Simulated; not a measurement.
# BCeRh3, PBE: a self-consistent calculation at fixed positions

Program: an electronic-structure code (development build), plane waves with its own PAW datasets. The cell matches entry 1511032 of the Crystallography Open Database, at 1.064 times its volume per atom.

## Input

Lengths are in Å, energies in eV and positions fractional. Keys for the starting density, mixing and convergence are left out.

```yaml
crystal:
  lattice:
    - [4.263782, 0.0, 0.0]
    - [0.0, 4.263782, 0.0]
    - [0.0, 0.0, 4.263782]
  atoms:
    - { symbol: B, position: [0.5, 0.5, 0.5] }
    - { symbol: Ce, position: [0.0, 0.0, 0.0] }
    - { symbol: Rh, position: [0.0, 0.5, 0.5] }
    - { symbol: Rh, position: [0.5, 0.0, 0.5] }
    - { symbol: Rh, position: [0.5, 0.5, 0.0] }
kpoints:
  mp_grid: { grid: [4, 4, 4], shift: [0.0, 0.0, 0.0] }
magnetization:
  spin_polarized: false
scf:
  occupations: { method: fermi_dirac }
  lower_state_search: "off"
hamiltonian:
  pseudopotentials: { kind: paw }
  xc: pbe
basis:
  ecutwfc: 420
```

## Result

- Free energy: -25944.0055 eV per cell, -5188.8011 eV per atom (its zero depends on the PAW datasets)
- Energy extrapolated to zero smearing: -25943.9167 eV per cell
- Valence electrons: 66
- k-points at the start of the run: 10
- Spin: not polarised

Electrons near each atom are the smooth valence density's integral over a sphere (radii in Å: B 1.15, Ce 1.40, Rh 1.40). The spheres may overlap, only waves up to 11 Å⁻¹ are summed, and the values aren't ionic charges.

| Atom | Electrons |
|---|---|
| B 1 | 3.24 |
| Ce 2 | 9.40 |
| Rh 3 | 16.41 |
| Rh 4 | 16.41 |
| Rh 5 | 16.41 |

Long-wave Fourier components of the smooth valence density, as its integral over the cell times exp(-iG·r), in electrons:

| h k l | d, Å | Re | Im |
|---|---|---|---|
| 0 0 1 | 4.264 | -8.18 | 0.00 |
| 0 1 0 | 4.264 | -8.18 | 0.00 |
| 1 0 0 | 4.264 | -8.18 | 0.00 |
| 0 1 1 | 3.015 | -4.87 | 0.00 |
| 0 1 -1 | 3.015 | -4.87 | 0.00 |
| 1 0 1 | 3.015 | -4.87 | 0.00 |
| 1 0 -1 | 3.015 | -4.87 | 0.00 |
| 1 1 0 | 3.015 | -4.87 | 0.00 |
| 1 -1 0 | 3.015 | -4.87 | 0.00 |
| 1 1 1 | 2.462 | 28.4 | 0.00 |
| 1 1 -1 | 2.462 | 28.4 | 0.00 |
| 1 -1 1 | 2.462 | 28.4 | 0.00 |
| 1 -1 -1 | 2.462 | 28.4 | 0.00 |
| 0 0 2 | 2.132 | 24.5 | 0.00 |

This state isn't known to be the ground state.
